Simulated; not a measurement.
# In2Au4Pr2, a composed functional: a self-consistent calculation at fixed positions

Program: an electronic-structure code (development build), plane waves with its own PAW datasets. The cell is strained, with displaced atoms. It was generated, and needn't be a real material.

## Input

Lengths are in Å, energies in eV and positions fractional. Keys for the starting density, mixing and convergence are left out.

```yaml
crystal:
  lattice:
    - [-3.707295, 7.11651, 3.559998]
    - [3.596887, -0.039067, 3.527725]
    - [3.589079, 3.514777, -0.03126]
  atoms:
    - { symbol: In, position: [0.980638, 0.011415, 0.997477] }
    - { symbol: In, position: [0.487991, 0.469069, 0.00733] }
    - { symbol: Au, position: [0.118354, 0.376809, 0.246724] }
    - { symbol: Au, position: [0.615154, 0.891246, 0.240763] }
    - { symbol: Au, position: [0.384112, 0.145857, 0.751593] }
    - { symbol: Au, position: [0.85909, 0.633838, 0.745748] }
    - { symbol: Pr, position: [0.240962, 0.756034, 0.511064] }
    - { symbol: Pr, position: [0.736555, 0.240027, 0.508753] }
kpoints:
  mp_grid: { grid: [2, 4, 5], shift: [0.0, 0.5, 0.0] }
magnetization:
  spin_polarized: false
scf:
  occupations: { method: fermi_dirac }
  lower_state_search: "off"
hamiltonian:
  pseudopotentials: { kind: paw }
  xc: { exchange: slater, correlation: lyp }
basis:
  ecutwfc: 420
```

## Result

- Free energy: -75187.4988 eV per cell, -9398.4374 eV per atom (its zero depends on the PAW datasets)
- Energy extrapolated to zero smearing: -75187.0328 eV per cell
- Valence electrons: 128
- k-points at the start of the run: 20
- Spin: not polarised

Electrons near each atom are the smooth valence density's integral over a sphere (radii in Å: In 1.40, Au 1.40, Pr 1.40). The spheres may overlap, only waves up to 11 Å⁻¹ are summed, and the values aren't ionic charges.

| Atom | Electrons |
|---|---|
| In 1 | 11.41 |
| In 2 | 11.46 |
| Au 3 | 17.81 |
| Au 4 | 17.83 |
| Au 5 | 17.84 |
| Au 6 | 17.82 |
| Pr 7 | 10.38 |
| Pr 8 | 10.42 |

Long-wave Fourier components of the smooth valence density, as its integral over the cell times exp(-iG·r), in electrons:

| h k l | d, Å | Re | Im |
|---|---|---|---|
| 1 0 0 | 8.322 | -2.62 | 2.19 |
| 0 1 1 | 4.311 | -0.37 | -3.74 |
| 0 1 0 | 4.286 | 1.02 | -4.28 |
| 1 0 1 | 4.275 | -2.37 | -0.51 |
| 2 0 0 | 4.161 | 4.53 | 1.23 |
| 1 -1 0 | 4.137 | 2.97 | -0.22 |
| 0 0 1 | 4.125 | 3.93 | 0.74 |
| 1 1 1 | 4.077 | 0.02 | 2.68 |
| 1 -1 -1 | 3.620 | -22.6 | -2.13 |
| 1 1 0 | 3.551 | -22.5 | 5.92 |
| 2 0 1 | 3.546 | -22.0 | -0.95 |
| 2 -1 0 | 3.309 | 2.51 | 4.27 |
| 1 0 -1 | 3.302 | 1.03 | 1.12 |
| 2 1 1 | 3.237 | 5.04 | 2.90 |

This state isn't known to be the ground state.
